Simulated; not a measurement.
# In, PBE: a self-consistent calculation at fixed positions

Program: an electronic-structure code (development build), plane waves with its own PAW datasets. The system is an isolated atom, molecule or cluster in a periodic box.

## Input

Lengths are in Å, energies in eV and positions fractional. Keys for the starting density, mixing and convergence are left out.

```yaml
crystal:
  lattice:
    - [11.372875, 0.0, 0.0]
    - [0.0, 9.164884, 0.0]
    - [0.0, 0.0, 10.445852]
  atoms:
    - { symbol: In, position: [0.843953, 0.741301, 0.968099] }
kpoints:
  mp_grid: { grid: [1, 1, 1], shift: [0.0, 0.0, 0.0] }
magnetization:
  spin_polarized: false
scf:
  occupations: { method: fermi_dirac, width: 0.0314 }
  lower_state_search: "off"
hamiltonian:
  pseudopotentials: { kind: paw }
  xc: pbe
basis:
  ecutwfc: 420
```

## Result

- Free energy: -5595.3724 eV per cell, -5595.3724 eV per atom (its zero depends on the PAW datasets)
- Energy extrapolated to zero smearing: -5595.3303 eV per cell
- Valence electrons: 13
- k-points at the start of the run: 1
- Spin: not polarised

Electrons near each atom are the smooth valence density's integral over a sphere (radii in Å: In 1.40). The spheres may overlap, only waves up to 11 Å⁻¹ are summed, and the values aren't ionic charges.

| Atom | Electrons |
|---|---|
| In 1 | 11.24 |

Long-wave Fourier components of the smooth valence density, as its integral over the cell times exp(-iG·r), in electrons:

| h k l | d, Å | Re | Im |
|---|---|---|---|
| 1 0 0 | 11.373 | 6.86 | 10.2 |
| 0 0 1 | 10.446 | 12.0 | 2.43 |
| 0 1 0 | 9.165 | -0.66 | 12.0 |
| 1 0 1 | 7.693 | 4.43 | 10.8 |
| 1 0 -1 | 7.693 | 8.28 | 8.20 |
| 1 1 0 | 7.136 | -9.89 | 5.87 |
| 1 -1 0 | 7.136 | 9.19 | -6.91 |
| 0 1 1 | 6.889 | -2.88 | 11.0 |
| 0 1 -1 | 6.889 | 1.66 | 11.3 |
| 1 1 1 | 5.892 | -10.3 | 3.59 |
| 1 1 -1 | 5.892 | -8.09 | 7.33 |
| 1 -1 1 | 5.892 | 9.86 | -4.69 |
| 1 -1 -1 | 5.892 | 7.24 | -8.17 |
| 2 0 0 | 5.686 | -4.09 | 9.94 |

This state isn't known to be the ground state.
